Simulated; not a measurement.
# TeNi3O6, r2SCAN: a self-consistent calculation at fixed positions

Program: an electronic-structure code (development build), plane waves with its own PAW datasets. The cell is a slab in vacuum. It was generated, and needn't be a real material.

## Input

Lengths are in Å, energies in eV and positions fractional. Keys for the starting density, mixing and convergence are left out.

```yaml
crystal:
  lattice:
    - [5.468303, 0.0, 0.0]
    - [2.403794, -4.654758, 0.0]
    - [0.0, 0.0, 20.83792073]
  atoms:
    - { symbol: Te, position: [0.971002, 0.1162, 0.51502998] }
    - { symbol: Ni, position: [0.429939, 0.337522, 0.47242497], spin: 2.0 }
    - { symbol: Ni, position: [0.609733, 0.773405, 0.40791018], spin: 2.0 }
    - { symbol: Ni, position: [0.808746, 0.681207, 0.56688757], spin: 2.0 }
    - { symbol: O, position: [0.635317, 0.150623, 0.55288823] }
    - { symbol: O, position: [0.729398, 0.483583, 0.49569411] }
    - { symbol: O, position: [0.779042, 0.029083, 0.43172519] }
    - { symbol: O, position: [0.241848, 0.094459, 0.45104207] }
    - { symbol: O, position: [0.149206, 0.669348, 0.53598151] }
    - { symbol: O, position: [0.082246, 0.237789, 0.59208982] }
kpoints:
  mp_grid: { grid: [4, 4, 1], shift: [0.0, 0.0, 0.0] }
magnetization:
  spin_polarized: true
scf:
  occupations: { method: fermi_dirac, width: 0.0151 }
hamiltonian:
  pseudopotentials: { kind: paw }
  xc: r2scan
efield:
  axis: 3
  dipole_correction: true
basis:
  ecutwfc: 500
```

## Result

- Free energy: -27930.8301 eV per cell, -2793.0830 eV per atom (its zero depends on the PAW datasets)
- Energy extrapolated to zero smearing: -27930.8301 eV per cell
- Valence electrons: 106
- k-points at the start of the run: 10
- Spin: collinear
- Total spin moment of the cell: about 2.0 μB

Electrons near each atom are the smooth valence density's integral over a sphere (radii in Å: Te 1.40, Ni 1.38, O 0.95). The spheres may overlap, only waves up to 11 Å⁻¹ are summed, and the values aren't ionic charges. The spin moments are the program's own, from other spheres that don't overlap.

| Atom | Electrons | Spin moment, μB |
|---|---|---|
| Te 1 | 15.09 | 0.00 |
| Ni 2 | 17.49 | 1.55 |
| Ni 3 | 16.91 | 1.46 |
| Ni 4 | 17.31 | -1.53 |
| O 5 | 5.70 | 0.12 |
| O 6 | 5.85 | 0.06 |
| O 7 | 5.61 | 0.24 |
| O 8 | 5.70 | 0.13 |
| O 9 | 5.60 | -0.08 |
| O 10 | 5.61 | -0.04 |

Long-wave Fourier components of the smooth valence density, as its integral over the cell times exp(-iG·r), in electrons:

| h k l | d, Å | Re | Im |
|---|---|---|---|
| 0 0 1 | 20.838 | -98.1 | -1.86 |
| 0 0 2 | 10.419 | 76.7 | 2.56 |
| 0 0 3 | 6.946 | -47.8 | -1.51 |
| 0 0 4 | 5.210 | 19.0 | -0.96 |
| 1 0 0 | 4.859 | -3.57 | 22.4 |
| 1 0 1 | 4.732 | 2.87 | -5.57 |
| 1 0 -1 | 4.732 | 2.70 | -33.6 |
| 0 1 0 | 4.655 | 2.17 | -1.69 |
| 1 1 0 | 4.567 | -13.4 | -1.53 |
| 0 1 1 | 4.543 | 1.66 | -0.71 |
| 0 1 -1 | 4.543 | -4.60 | 8.27 |
| 1 1 1 | 4.461 | 8.55 | 0.11 |
| 1 1 -1 | 4.461 | 11.7 | -0.48 |
| 1 0 2 | 4.403 | 0.43 | -12.3 |

This state isn't known to be the ground state.
